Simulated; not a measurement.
# Al2Sc4, PBEsol: a self-consistent calculation at fixed positions

Program: an electronic-structure code (development build), plane waves with its own PAW datasets. The cell is a known structure type with other elements put in, at an estimated volume. It was generated, and needn't be a real material.

## Input

Lengths are in Å, energies in eV and positions fractional. Keys for the starting density, mixing and convergence are left out.

```yaml
crystal:
  lattice:
    - [0.0, 3.885027, 3.885027]
    - [3.885027, 0.0, 3.885027]
    - [3.885027, 3.885027, 0.0]
  atoms:
    - { symbol: Al, position: [0.0, 0.0, 0.0] }
    - { symbol: Al, position: [0.25, 0.25, 0.25] }
    - { symbol: Sc, position: [0.625, 0.625, 0.625] }
    - { symbol: Sc, position: [0.125, 0.625, 0.625] }
    - { symbol: Sc, position: [0.625, 0.625, 0.125] }
    - { symbol: Sc, position: [0.625, 0.125, 0.625] }
kpoints:
  mp_grid: { grid: [4, 4, 4], shift: [0.0, 0.0, 0.0] }
magnetization:
  spin_polarized: false
scf:
  occupations: { method: gaussian, width: 0.0246 }
  lower_state_search: "off"
hamiltonian:
  pseudopotentials: { kind: paw }
  xc: pbesol
basis:
  ecutwfc: 420
```

## Result

- Free energy: -9493.2972 eV per cell, -1582.2162 eV per atom (its zero depends on the PAW datasets)
- Energy extrapolated to zero smearing: -9493.2962 eV per cell
- Valence electrons: 50
- k-points at the start of the run: 8
- Spin: not polarised

Electrons near each atom are the smooth valence density's integral over a sphere (radii in Å: Al 1.40, Sc 1.40). The spheres may overlap, only waves up to 11 Å⁻¹ are summed, and the values aren't ionic charges.

| Atom | Electrons |
|---|---|
| Al 1 | 1.88 |
| Al 2 | 1.88 |
| Sc 3 | 9.88 |
| Sc 4 | 9.88 |
| Sc 5 | 9.88 |
| Sc 6 | 9.88 |

Long-wave Fourier components of the smooth valence density, as its integral over the cell times exp(-iG·r), in electrons:

| h k l | d, Å | Re | Im |
|---|---|---|---|
| 1 1 1 | 4.486 | -10.3 | -10.3 |
| 0 0 1 | 4.486 | -10.3 | 10.3 |
| 0 1 0 | 4.486 | -10.3 | 10.3 |
| 1 0 0 | 4.486 | -10.3 | 10.3 |
| 0 1 -1 | 2.747 | 0.76 | 0.00 |
| 1 0 -1 | 2.747 | 0.76 | 0.00 |
| 1 1 2 | 2.747 | 0.76 | 0.00 |
| 1 2 1 | 2.747 | 0.76 | 0.00 |
| 1 -1 0 | 2.747 | 0.76 | 0.00 |
| 2 1 1 | 2.747 | 0.76 | 0.00 |
| 0 2 1 | 2.343 | 6.95 | 6.95 |
| 1 2 2 | 2.343 | 6.95 | -6.95 |
| 2 0 1 | 2.343 | 6.95 | 6.95 |
| 2 1 2 | 2.343 | 6.95 | -6.95 |

This state isn't known to be the ground state.
